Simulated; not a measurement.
# As2S2La2, a composed functional: a self-consistent calculation at fixed positions

Program: an electronic-structure code (development build), plane waves with its own PAW datasets. The cell is a known structure type with other elements put in, then strained and with its atoms displaced. It was generated, and needn't be a real material.

## Input

Lengths are in Å, energies in eV and positions fractional. Keys for the starting density, mixing and convergence are left out.

```yaml
crystal:
  lattice:
    - [4.117649, -0.011297, -0.038861]
    - [-0.011297, 3.951573, 0.065755]
    - [-0.081715, 0.138265, 8.385909]
  atoms:
    - { symbol: As, position: [0.000846, 0.995793, 0.003746] }
    - { symbol: As, position: [0.504009, 0.510923, 0.999525] }
    - { symbol: S, position: [0.494068, 0.999694, 0.635047] }
    - { symbol: S, position: [0.002374, 0.504692, 0.367012] }
    - { symbol: La, position: [0.47924, 0.99653, 0.266058] }
    - { symbol: La, position: [0.011185, 0.496903, 0.735029] }
kpoints:
  mp_grid: { grid: [5, 5, 2], shift: [0.0, 0.0, 0.5] }
magnetization:
  spin_polarized: false
scf:
  occupations: { method: fermi_dirac }
  lower_state_search: "off"
hamiltonian:
  pseudopotentials: { kind: paw }
  xc: { exchange: slater, correlation: pbe }
basis:
  ecutwfc: 420
```

## Result

- Free energy: -23211.7713 eV per cell, -3868.6286 eV per atom (its zero depends on the PAW datasets)
- Energy extrapolated to zero smearing: -23211.7332 eV per cell
- Valence electrons: 64
- k-points at the start of the run: 25
- Spin: not polarised

Electrons near each atom are the smooth valence density's integral over a sphere (radii in Å: As 1.40, S 1.32, La 1.40). The spheres may overlap, only waves up to 11 Å⁻¹ are summed, and the values aren't ionic charges.

| Atom | Electrons |
|---|---|
| As 1 | 14.00 |
| As 2 | 14.00 |
| S 3 | 5.21 |
| S 4 | 5.21 |
| La 5 | 8.25 |
| La 6 | 8.24 |

Long-wave Fourier components of the smooth valence density, as its integral over the cell times exp(-iG·r), in electrons:

| h k l | d, Å | Re | Im |
|---|---|---|---|
| 0 0 1 | 8.381 | 19.1 | -0.24 |
| 0 0 2 | 4.191 | 10.6 | -0.39 |
| 1 0 0 | 4.117 | 0.04 | -1.22 |
| 0 1 0 | 3.950 | 0.03 | 1.24 |
| 1 0 -1 | 3.723 | 0.27 | -4.75 |
| 1 0 1 | 3.668 | -0.27 | 5.54 |
| 0 1 1 | 3.619 | 0.31 | -4.68 |
| 0 1 -1 | 3.528 | -0.27 | 6.43 |
| 1 0 -2 | 2.965 | 0.04 | -2.09 |
| 0 1 2 | 2.923 | -0.13 | -3.07 |
| 1 0 2 | 2.909 | 0.01 | 3.91 |
| 1 -1 0 | 2.858 | 7.46 | -0.07 |
| 1 1 0 | 2.843 | 7.51 | -1.05 |
| 0 1 -2 | 2.828 | 0.04 | 4.62 |

This state isn't known to be the ground state.
